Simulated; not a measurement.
# Li2B4O6, a composed functional: a self-consistent calculation at fixed positions

Program: an electronic-structure code (development build), plane waves with its own PAW datasets. The cell is disordered. It was generated, and needn't be a real material.

## Input

Lengths are in Å, energies in eV and positions fractional. Keys for the starting density, mixing and convergence are left out.

```yaml
crystal:
  lattice:
    - [5.014738, 1.067859, -0.511251]
    - [0.15484, 4.267205, 1.45586]
    - [0.096259, 0.39993, 4.883309]
  atoms:
    - { symbol: Li, position: [0.534761, 0.738371, 0.3686] }
    - { symbol: Li, position: [0.125776, 0.753606, 0.725518] }
    - { symbol: B, position: [0.741056, 0.175346, 0.617358] }
    - { symbol: B, position: [0.022139, 0.433534, 0.481336] }
    - { symbol: B, position: [0.55758, 0.428732, 0.079113] }
    - { symbol: B, position: [0.095106, 0.842073, 0.153129] }
    - { symbol: O, position: [0.101881, 0.233828, 0.210928] }
    - { symbol: O, position: [0.424899, 0.325663, 0.747823] }
    - { symbol: O, position: [0.829835, 0.041216, 0.310235] }
    - { symbol: O, position: [0.810647, 0.467666, 0.80377] }
    - { symbol: O, position: [0.360858, 0.123636, 0.517707] }
    - { symbol: O, position: [0.563494, 0.884456, 0.886164] }
kpoints:
  mp_grid: { grid: [4, 5, 4], shift: [0.5, 0.0, 0.0] }
magnetization:
  spin_polarized: false
scf:
  occupations: { method: fermi_dirac, width: 0.0296 }
  lower_state_search: "off"
hamiltonian:
  pseudopotentials: { kind: paw }
  xc: { exchange: { pbe: 0.54, b88: 0.46 }, correlation: pbe }
basis:
  ecutwfc: 420
```

## Result

- Free energy: -4418.0994 eV per cell, -368.1750 eV per atom (its zero depends on the PAW datasets)
- Energy extrapolated to zero smearing: -4418.0903 eV per cell
- Valence electrons: 54
- k-points at the start of the run: 40
- Spin: not polarised

Electrons near each atom are the smooth valence density's integral over a sphere (radii in Å: Li 1.40, B 1.15, O 0.95). The spheres may overlap, only waves up to 11 Å⁻¹ are summed, and the values aren't ionic charges.

| Atom | Electrons |
|---|---|
| Li 1 | 3.17 |
| Li 2 | 3.15 |
| B 3 | 2.50 |
| B 4 | 2.43 |
| B 5 | 2.33 |
| B 6 | 2.36 |
| O 7 | 5.46 |
| O 8 | 5.53 |
| O 9 | 5.58 |
| O 10 | 5.52 |
| O 11 | 5.52 |
| O 12 | 5.48 |

Long-wave Fourier components of the smooth valence density, as its integral over the cell times exp(-iG·r), in electrons:

| h k l | d, Å | Re | Im |
|---|---|---|---|
| 1 0 0 | 4.988 | -3.06 | 2.20 |
| 0 0 1 | 4.436 | -2.60 | 3.36 |
| 0 1 0 | 4.012 | 3.69 | -8.94 |
| 0 1 1 | 3.903 | -4.72 | -3.03 |
| 1 0 -1 | 3.610 | 1.06 | 12.4 |
| 1 1 0 | 3.580 | -5.26 | -2.13 |
| 1 1 1 | 3.231 | -1.07 | -6.72 |
| 1 0 1 | 3.082 | -1.30 | -5.47 |
| 1 -1 -1 | 2.938 | -11.8 | 8.06 |
| 1 -1 0 | 2.810 | 1.48 | 0.41 |
| 0 1 -1 | 2.498 | -1.40 | 9.63 |
| 2 0 0 | 2.494 | 2.74 | 2.34 |
| 1 1 -1 | 2.485 | 2.71 | 0.39 |
| 0 1 2 | 2.420 | -1.41 | 4.83 |

This state isn't known to be the ground state.
